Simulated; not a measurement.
# Si2DyAl2, PBE: a self-consistent calculation at fixed positions

Program: an electronic-structure code (development build), plane waves with its own PAW datasets. The cell is strained, with displaced atoms. It was generated, and needn't be a real material.

## Input

Lengths are in Å, energies in eV and positions fractional. Keys for the starting density, mixing and convergence are left out.

```yaml
crystal:
  lattice:
    - [4.203533, 0.001078, 0.005045]
    - [-2.100833, 3.650208, -0.006216]
    - [0.007919, -0.006694, 6.636894]
  atoms:
    - { symbol: Si, position: [0.343786, 0.643477, 0.251591] }
    - { symbol: Si, position: [0.626552, 0.271648, 0.727251] }
    - { symbol: Dy, position: [0.969331, 0.966063, 0.0119] }
    - { symbol: Al, position: [0.322602, 0.648266, 0.645344] }
    - { symbol: Al, position: [0.695211, 0.359445, 0.339685] }
kpoints:
  mp_grid: { grid: [5, 5, 3], shift: [0.0, 0.0, 0.0] }
magnetization:
  spin_polarized: false
scf:
  occupations: { method: fermi_dirac }
  lower_state_search: "off"
hamiltonian:
  pseudopotentials: { kind: paw }
  xc: pbe
basis:
  ecutwfc: 420
```

## Result

- Free energy: -12950.0722 eV per cell, -2590.0144 eV per atom (its zero depends on the PAW datasets)
- Energy extrapolated to zero smearing: -12949.6681 eV per cell
- Valence electrons: 34
- k-points at the start of the run: 38
- Spin: not polarised

Electrons near each atom are the smooth valence density's integral over a sphere (radii in Å: Si 1.40, Dy 1.40, Al 1.40). The spheres may overlap, only waves up to 11 Å⁻¹ are summed, and the values aren't ionic charges.

| Atom | Electrons |
|---|---|
| Si 1 | 3.55 |
| Si 2 | 3.48 |
| Dy 3 | 17.94 |
| Al 4 | 2.17 |
| Al 5 | 2.20 |

Long-wave Fourier components of the smooth valence density, as its integral over the cell times exp(-iG·r), in electrons:

| h k l | d, Å | Re | Im |
|---|---|---|---|
| 0 0 1 | 6.637 | 14.8 | -1.48 |
| 0 1 0 | 3.651 | 11.5 | 2.68 |
| 1 0 0 | 3.644 | 11.1 | 2.59 |
| 1 -1 0 | 3.642 | 11.8 | 0.04 |
| 0 0 2 | 3.318 | 10.0 | -2.49 |
| 0 1 -1 | 3.201 | 11.6 | 3.19 |
| 1 -1 1 | 3.197 | 15.0 | -1.54 |
| 0 1 1 | 3.196 | 15.1 | 2.68 |
| 1 0 1 | 3.196 | 12.5 | 1.24 |
| 1 0 -1 | 3.193 | 14.2 | 3.64 |
| 1 -1 -1 | 3.189 | 12.2 | 1.18 |
| 0 1 -2 | 2.458 | 10.5 | 3.93 |
| 1 -1 2 | 2.457 | 11.1 | -1.83 |
| 1 0 2 | 2.455 | 11.4 | 0.64 |

This state isn't known to be the ground state.
